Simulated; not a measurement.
# O6CaBa2W, r2SCAN: a self-consistent calculation at fixed positions

Program: an electronic-structure code (development build), plane waves with its own PAW datasets. The cell is strained, with displaced atoms. It was generated, and needn't be a real material.

## Input

Lengths are in Å, energies in eV and positions fractional. Keys for the starting density, mixing and convergence are left out.

```yaml
crystal:
  lattice:
    - [0.055029, 6.057355, -0.169151]
    - [6.000312, 0.055029, -0.067959]
    - [3.075786, 3.175953, -4.26331]
  atoms:
    - { symbol: O, position: [0.273969, 0.210573, 0.000152] }
    - { symbol: O, position: [0.201931, 0.719305, 0.008487] }
    - { symbol: O, position: [0.725063, 0.789958, 0.999476] }
    - { symbol: O, position: [0.793712, 0.276254, 0.000433] }
    - { symbol: Ca, position: [0.496146, 0.494173, 0.001237] }
    - { symbol: Ba, position: [0.749153, 0.246494, 0.502179] }
    - { symbol: Ba, position: [0.25565, 0.756164, 0.49233] }
    - { symbol: W, position: [0.995377, 0.992657, 0.00468] }
    - { symbol: O, position: [0.218772, 0.218944, 0.562885] }
    - { symbol: O, position: [0.782041, 0.780637, 0.439582] }
kpoints:
  mp_grid: { grid: [4, 4, 4], shift: [0.5, 0.0, 0.0] }
magnetization:
  spin_polarized: false
scf:
  occupations: { method: fermi_dirac, width: 0.0727 }
  lower_state_search: "off"
hamiltonian:
  pseudopotentials: { kind: paw }
  xc: r2scan
basis:
  ecutwfc: 500
```

## Result

- Free energy: -27573.2614 eV per cell, -2757.3261 eV per atom (its zero depends on the PAW datasets)
- Energy extrapolated to zero smearing: -27573.2614 eV per cell
- Valence electrons: 80
- k-points at the start of the run: 32
- Spin: not polarised

Electrons near each atom are the smooth valence density's integral over a sphere (radii in Å: O 0.95, Ca 1.40, Ba 1.40, W 1.40). The spheres may overlap, only waves up to 11 Å⁻¹ are summed, and the values aren't ionic charges.

| Atom | Electrons |
|---|---|
| O 1 | 5.69 |
| O 2 | 5.71 |
| O 3 | 5.69 |
| O 4 | 5.70 |
| Ca 5 | 8.84 |
| Ba 6 | 7.36 |
| Ba 7 | 7.36 |
| W 8 | 13.15 |
| O 9 | 5.80 |
| O 10 | 5.82 |

Long-wave Fourier components of the smooth valence density, as the integral over the cell of the density times exp(-iG·r), in electrons:

| h k l | d, Å | Re | Im |
|---|---|---|---|
| 1 0 1 | 5.021 | 5.84 | -0.20 |
| 0 1 1 | 4.909 | 5.81 | -0.05 |
| 0 1 0 | 4.807 | 5.86 | 0.12 |
| 1 0 0 | 4.758 | 5.93 | 0.13 |
| 1 1 1 | 4.297 | 15.2 | 0.76 |
| 1 -1 0 | 4.223 | 15.4 | -0.17 |
| 0 0 1 | 4.139 | 17.2 | -0.72 |
| 1 1 2 | 3.068 | 10.8 | 0.33 |
| 2 0 1 | 3.025 | 12.4 | 0.18 |
| 0 2 1 | 2.999 | 12.0 | 0.79 |
| 1 -1 1 | 2.992 | 10.4 | 0.03 |
| 1 -1 -1 | 2.921 | 10.0 | -0.35 |
| 1 1 0 | 2.901 | 9.59 | 0.92 |
| 2 1 2 | 2.632 | 8.41 | -0.16 |

This state isn't known to be the ground state.
